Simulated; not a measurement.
# Cl2Co, r2SCAN +U with spin-orbit coupling: a self-consistent calculation at fixed positions

Program: an electronic-structure code (development build), plane waves with its own PAW datasets. The cell is a known structure type with other elements put in, at an estimated volume. It was generated, and needn't be a real material.

## Input

Lengths are in Å, energies in eV and positions fractional. Keys for the starting density, mixing and convergence are left out.

```yaml
crystal:
  lattice:
    - [1.74459, 3.021716, 0.0]
    - [-1.74459, 3.021716, 0.0]
    - [0.0, -2.014474, 5.690739]
  atoms:
    - { symbol: Cl, position: [0.273, 0.273, 0.819] }
    - { symbol: Cl, position: [0.727, 0.727, 0.181] }
    - { symbol: Co, position: [0.0, 0.0, 0.0], spin: 3, spin_axis: [0.0, -0.3337, 0.94268] }
kpoints:
  mp_grid: { grid: [6, 6, 3], shift: [0.5, 0.5, 0.5] }
magnetization:
  noncollinear: true
  spin_orbit: true
scf:
  occupations: { method: fermi_dirac }
hamiltonian:
  pseudopotentials: { kind: paw_fr }
  xc: r2scan
  hubbard:
    projectors: all-electron-ortho-atomic
    sites: [{ species: Co, l: d, u_eff: 1.27 }]
basis:
  ecutwfc: 500
```

## Result

- Free energy: -7298.2718 eV per cell, -2432.7573 eV per atom (its zero depends on the PAW datasets)
- Energy extrapolated to zero smearing: -7298.2717 eV per cell
- Valence electrons: 31
- k-points at the start of the run: 33
- Spin: spinor wavefunctions
- Total spin moment of the cell: about (0.0, -1.0, 2.8) μB

Electrons near each atom are the smooth valence density's integral over a sphere (radii in Å: Cl 1.28, Co 1.39). The spheres may overlap, only waves up to 11 Å⁻¹ are summed, and the values aren't ionic charges. The spin moments are the program's own, under a smooth weight round each atom that overlaps its neighbours', so an atom can show some of a neighbour's spin and they needn't add up to the total.

| Atom | Electrons | Spin moment (x, y, z), μB |
|---|---|---|
| Cl 1 | 6.47 | 0.00, -0.08, 0.22 |
| Cl 2 | 6.47 | 0.00, -0.08, 0.22 |
| Co 3 | 16.80 | 0.00, -0.82, 2.32 |

Eigenvalues of the Hubbard occupation matrices (spin and orbital together):

- Co 3 3d: 0.05 0.21 0.21 0.98 0.98 0.99 0.99 0.99 0.99 1.00

Long-wave Fourier components of the smooth valence density, as its integral over the cell times exp(-iG·r), in electrons:

| h k l | d, Å | Re | Im |
|---|---|---|---|
| 0 0 1 | 5.691 | 20.1 | 0.00 |
| 0 1 0 | 2.975 | 11.4 | 0.00 |
| 1 0 0 | 2.975 | 11.4 | 0.00 |
| 1 1 -1 | 2.975 | 11.4 | 0.00 |
| 0 1 -1 | 2.849 | 5.86 | 0.00 |
| 1 0 -1 | 2.849 | 5.86 | 0.00 |
| 1 1 0 | 2.849 | 5.86 | 0.00 |
| 0 0 2 | 2.845 | 8.10 | 0.00 |
| 0 1 1 | 2.466 | 15.4 | 0.00 |
| 1 0 1 | 2.466 | 15.4 | 0.00 |
| 1 1 -2 | 2.466 | 15.4 | 0.00 |
| 1 1 1 | 2.263 | 7.82 | 0.00 |
| 0 1 -2 | 2.263 | 7.82 | 0.00 |
| 1 0 -2 | 2.263 | 7.82 | 0.00 |

This state isn't known to be the ground state.
